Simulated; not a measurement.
# Zn8Sb8, PBE: a self-consistent calculation at fixed positions

Program: an electronic-structure code (development build), plane waves with its own PAW datasets. The cell is strained, with displaced atoms. It was generated, and needn't be a real material.

## Input

Lengths are in Å, energies in eV and positions fractional. Keys for the starting density, mixing and convergence are left out.

```yaml
crystal:
  lattice:
    - [6.162203, -0.02294, 0.00328]
    - [-0.028558, 7.801889, 0.024592]
    - [0.004281, 0.02578, 8.159313]
  atoms:
    - { symbol: Zn, position: [0.457094, 0.102652, 0.888565] }
    - { symbol: Zn, position: [0.051001, 0.8911, 0.329521] }
    - { symbol: Zn, position: [0.935815, 0.389428, 0.155395] }
    - { symbol: Zn, position: [0.558185, 0.559055, 0.631345] }
    - { symbol: Zn, position: [0.532921, 0.865187, 0.137986] }
    - { symbol: Zn, position: [0.929912, 0.112868, 0.652946] }
    - { symbol: Zn, position: [0.074412, 0.596465, 0.883716] }
    - { symbol: Zn, position: [0.403702, 0.369563, 0.38667] }
    - { symbol: Sb, position: [0.164166, 0.047942, 0.139727] }
    - { symbol: Sb, position: [0.388814, 0.969184, 0.582818] }
    - { symbol: Sb, position: [0.697191, 0.421491, 0.898086] }
    - { symbol: Sb, position: [0.881956, 0.601606, 0.383187] }
    - { symbol: Sb, position: [0.856689, 0.896631, 0.917463] }
    - { symbol: Sb, position: [0.678104, 0.106012, 0.377018] }
    - { symbol: Sb, position: [0.388142, 0.604367, 0.072571] }
    - { symbol: Sb, position: [0.09924, 0.391172, 0.577033] }
kpoints:
  mp_grid: { grid: [3, 3, 3], shift: [0.5, 0.0, 0.5] }
magnetization:
  spin_polarized: false
scf:
  occupations: { method: fermi_dirac }
  lower_state_search: "off"
hamiltonian:
  pseudopotentials: { kind: paw }
  xc: pbe
basis:
  ecutwfc: 420
```

## Result

- Free energy: -78423.4107 eV per cell, -4901.4632 eV per atom (its zero depends on the PAW datasets)
- Energy extrapolated to zero smearing: -78423.3793 eV per cell
- Valence electrons: 216
- k-points at the start of the run: 14
- Spin: not polarised

Electrons near each atom are the smooth valence density's integral over a sphere (radii in Å: Zn 1.40, Sb 1.40). The spheres may overlap, only waves up to 11 Å⁻¹ are summed, and the values aren't ionic charges.

| Atom | Electrons |
|---|---|
| Zn 1 | 11.08 |
| Zn 2 | 11.76 |
| Zn 3 | 11.20 |
| Zn 4 | 11.08 |
| Zn 5 | 11.49 |
| Zn 6 | 11.21 |
| Zn 7 | 11.28 |
| Zn 8 | 11.22 |
| Sb 9 | 13.46 |
| Sb 10 | 13.10 |
| Sb 11 | 13.24 |
| Sb 12 | 13.27 |
| Sb 13 | 13.12 |
| Sb 14 | 13.21 |
| Sb 15 | 13.32 |
| Sb 16 | 13.29 |

Long-wave Fourier components of the smooth valence density, as its integral over the cell times exp(-iG·r), in electrons:

| h k l | d, Å | Re | Im |
|---|---|---|---|
| 0 0 1 | 8.159 | 2.52 | -10.1 |
| 0 1 0 | 7.802 | 1.33 | -3.68 |
| 1 0 0 | 6.162 | 4.68 | 4.99 |
| 0 1 1 | 5.657 | 7.01 | 9.12 |
| 0 1 -1 | 5.621 | -6.06 | 23.3 |
| 1 0 1 | 4.920 | -9.29 | -2.60 |
| 1 0 -1 | 4.915 | 2.38 | 6.48 |
| 1 -1 0 | 4.853 | -6.83 | -4.93 |
| 1 1 0 | 4.818 | -3.69 | -5.06 |
| 1 -1 -1 | 4.177 | -0.57 | -0.84 |
| 1 -1 1 | 4.165 | -7.00 | -1.29 |
| 1 1 1 | 4.158 | 5.92 | -4.17 |
| 1 1 -1 | 4.140 | 8.00 | -4.11 |
| 0 0 2 | 4.080 | 16.2 | 3.45 |

This state isn't known to be the ground state.
